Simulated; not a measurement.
# O2Rh, r2SCAN: a self-consistent calculation at fixed positions

Program: an electronic-structure code (development build), plane waves with its own PAW datasets. The cell is a known structure type with other elements put in, at an estimated volume. It was generated, and needn't be a real material.

## Input

Lengths are in Å, energies in eV and positions fractional. Keys for the starting density, mixing and convergence are left out.

```yaml
crystal:
  lattice:
    - [2.99526879, 0.0, 0.0]
    - [-1.49763439, 2.59398027, 0.0]
    - [0.0, 0.0, 4.02042435]
  atoms:
    - { symbol: O, position: [0.3333, 0.6667, 0.25] }
    - { symbol: O, position: [0.6667, 0.3333, 0.75] }
    - { symbol: Rh, position: [0.0, 0.0, 0.0] }
kpoints:
  mp_grid: { grid: [7, 7, 5], shift: [0.0, 0.0, 0.5] }
magnetization:
  spin_polarized: false
scf:
  occupations: { method: fermi_dirac }
  lower_state_search: "off"
hamiltonian:
  pseudopotentials: { kind: paw }
  xc: r2scan
basis:
  ecutwfc: 500
```

## Result

- Free energy: -7549.3682 eV per cell, -2516.4561 eV per atom (its zero depends on the PAW datasets)
- Energy extrapolated to zero smearing: -7549.3283 eV per cell
- Valence electrons: 29
- k-points at the start of the run: 72
- Spin: not polarised

Electrons near each atom are the smooth valence density's integral over a sphere (radii in Å: O 0.95, Rh 1.40). The spheres may overlap, only waves up to 11 Å⁻¹ are summed, and the values aren't ionic charges.

| Atom | Electrons |
|---|---|
| O 1 | 5.66 |
| O 2 | 5.66 |
| Rh 3 | 16.84 |

Long-wave Fourier components of the smooth valence density, as the integral over the cell of the density times exp(-iG·r), in electrons:

| h k l | d, Å | Re | Im |
|---|---|---|---|
| 0 0 1 | 4.020 | 12.7 | 0.00 |
| 0 1 0 | 2.594 | 5.27 | 0.00 |
| 1 0 0 | 2.594 | 5.27 | 0.00 |
| 1 -1 0 | 2.594 | 5.26 | 0.00 |
| 0 1 1 | 2.180 | 13.3 | 0.00 |
| 0 1 -1 | 2.180 | 1.81 | 0.00 |
| 1 0 1 | 2.180 | 1.81 | 0.00 |
| 1 0 -1 | 2.180 | 13.3 | 0.00 |
| 1 -1 1 | 2.180 | 13.3 | 0.00 |
| 1 -1 -1 | 2.180 | 1.81 | 0.00 |
| 0 0 2 | 2.010 | 0.81 | 0.00 |
| 0 1 2 | 1.589 | 6.35 | 0.00 |
| 0 1 -2 | 1.589 | 6.40 | 0.00 |
| 1 0 2 | 1.589 | 6.40 | 0.00 |

This state isn't known to be the ground state.
